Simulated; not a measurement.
# ICa2NSmS2Rb, PBE: a self-consistent calculation at fixed positions

Program: an electronic-structure code (development build), plane waves with its own PAW datasets. The cell is a stack of two films. It was generated, and needn't be a real material.

## Input

Lengths are in Å, energies in eV and positions fractional. Keys for the starting density, mixing and convergence are left out.

```yaml
crystal:
  lattice:
    - [3.963816, -0.055946, -0.02298]
    - [-2.088237, 7.619535, -0.161636]
    - [-0.042613, -0.168917, 7.370623]
  atoms:
    - { symbol: I, position: [0.271496, 0.376814, 0.377567] }
    - { symbol: Ca, position: [0.110928, 0.092144, 0.044757] }
    - { symbol: Ca, position: [0.937395, 0.714688, 0.283042] }
    - { symbol: "N", position: [0.525919, 0.907479, 0.162603] }
    - { symbol: Sm, position: [0.049785, 0.524617, 0.755381] }
    - { symbol: S, position: [0.630534, 0.741565, 0.62724] }
    - { symbol: S, position: [0.42966, 0.313466, 0.900541] }
    - { symbol: Rb, position: [0.284912, 0.059877, 0.502776] }
kpoints:
  mp_grid: { grid: [5, 3, 3], shift: [0.5, 0.5, 0.0] }
magnetization:
  spin_polarized: false
scf:
  occupations: { method: fermi_dirac }
  lower_state_search: "off"
hamiltonian:
  pseudopotentials: { kind: paw }
  xc: pbe
basis:
  ecutwfc: 420
```

## Result

- Free energy: -24848.2316 eV per cell, -3106.0289 eV per atom (its zero depends on the PAW datasets)
- Energy extrapolated to zero smearing: -24847.7847 eV per cell
- Valence electrons: 79
- k-points at the start of the run: 23
- Spin: not polarised

Electrons near each atom are the smooth valence density's integral over a sphere (radii in Å: I 1.40, Ca 1.40, N 1.02, Sm 1.40, S 1.32, Rb 1.40). The spheres may overlap, only waves up to 11 Å⁻¹ are summed, and the values aren't ionic charges.

| Atom | Electrons |
|---|---|
| I 1 | 15.25 |
| Ca 2 | 8.76 |
| Ca 3 | 8.41 |
| N 4 | 4.49 |
| Sm 5 | 13.69 |
| S 6 | 5.35 |
| S 7 | 5.54 |
| Rb 8 | 7.60 |

Long-wave Fourier components of the smooth valence density, as its integral over the cell times exp(-iG·r), in electrons:

| h k l | d, Å | Re | Im |
|---|---|---|---|
| 0 1 0 | 7.583 | -10.6 | -4.57 |
| 0 0 1 | 7.364 | -8.44 | -4.79 |
| 0 1 -1 | 5.409 | 9.27 | 8.48 |
| 0 1 1 | 5.166 | 6.96 | -11.7 |
| 1 -1 0 | 3.861 | 10.6 | -0.74 |
| 1 0 0 | 3.807 | 8.17 | -20.5 |
| 0 2 0 | 3.792 | 6.07 | 2.51 |
| 0 0 2 | 3.682 | -6.00 | 7.67 |
| 0 2 -1 | 3.436 | -7.30 | -14.6 |
| 1 -1 -1 | 3.420 | -2.25 | 11.3 |
| 1 -1 1 | 3.419 | -3.70 | -14.2 |
| 1 0 -1 | 3.415 | 6.73 | 2.62 |
| 0 1 -2 | 3.374 | 6.02 | 2.17 |
| 1 0 1 | 3.350 | -0.88 | 8.93 |

This state isn't known to be the ground state.
